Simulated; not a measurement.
# RbF3V, LC-ωPBE: a self-consistent calculation at fixed positions

Program: an electronic-structure code (development build), plane waves with its own PAW datasets. The cell matches entry 4344528 of the Crystallography Open Database, at 1.020 times its volume per atom.

## Input

Lengths are in Å, energies in eV and positions fractional. Keys for the starting density, mixing and convergence are left out.

```yaml
crystal:
  lattice:
    - [4.209723, 0.0, 0.0]
    - [0.0, 4.209723, 0.0]
    - [0.0, 0.0, 4.209723]
  atoms:
    - { symbol: Rb, position: [0.0, 0.0, 0.0] }
    - { symbol: F, position: [0.5, 0.5, 0.0] }
    - { symbol: F, position: [0.0, 0.5, 0.5] }
    - { symbol: F, position: [0.5, 0.0, 0.5] }
    - { symbol: V, position: [0.5, 0.5, 0.5], spin: 2.0 }
kpoints:
  mp_grid: { grid: [3, 3, 3], shift: [0, 0, 0] }
magnetization:
  spin_polarized: true
scf:
  occupations: { method: gaussian, width: 0.1085 }
hamiltonian:
  pseudopotentials: { kind: paw }
  xc: lc_wpbe
basis:
  ecutwfc: 420
```

## Result

The hybrid ran on the mesh above. Its free energy and density were then corrected to a 4×4×4 mesh, by adding the change that a PBE run showed between the two meshes.

- Free energy: -8615.7977 eV per cell, -1723.1595 eV per atom (its zero depends on the PAW datasets)
- Valence electrons: 43
- k-points at the start of the run: 4
- Spin: collinear
- Total spin moment of the cell: about 3.0 μB

Electrons near each atom are the smooth valence density's integral over a sphere (radii in Å: Rb 1.40, F 0.96, V 1.40). The spheres may overlap, only waves up to 11 Å⁻¹ are summed, and the values aren't ionic charges. The spin moments are the program's own, from other spheres that don't overlap.

| Atom | Electrons | Spin moment, μB |
|---|---|---|
| Rb 1 | 7.47 | 0.00 |
| F 2 | 6.75 | 0.02 |
| F 3 | 6.75 | 0.02 |
| F 4 | 6.75 | 0.02 |
| V 5 | 12.13 | 2.30 |

Long-wave Fourier components of the smooth valence density, as its integral over the cell times exp(-iG·r), in electrons:

| h k l | d, Å | Re | Im |
|---|---|---|---|
| 0 0 1 | 4.210 | -10.5 | 0.00 |
| 0 1 0 | 4.210 | -10.5 | 0.00 |
| 1 0 0 | 4.210 | -10.5 | 0.00 |
| 0 1 1 | 2.977 | 6.93 | 0.00 |
| 0 1 -1 | 2.977 | 6.93 | 0.00 |
| 1 0 1 | 2.977 | 6.93 | 0.00 |
| 1 0 -1 | 2.977 | 6.93 | 0.00 |
| 1 1 0 | 2.977 | 6.93 | 0.00 |
| 1 -1 0 | 2.977 | 6.93 | 0.00 |
| 1 1 1 | 2.430 | 10.3 | 0.00 |
| 1 1 -1 | 2.430 | 10.3 | 0.00 |
| 1 -1 1 | 2.430 | 10.3 | 0.00 |
| 1 -1 -1 | 2.430 | 10.3 | 0.00 |
| 0 0 2 | 2.105 | 21.0 | 0.00 |

This state isn't known to be the ground state. A hybrid can settle in a wrong state on a partly filled d or f shell, so these values are doubtful.
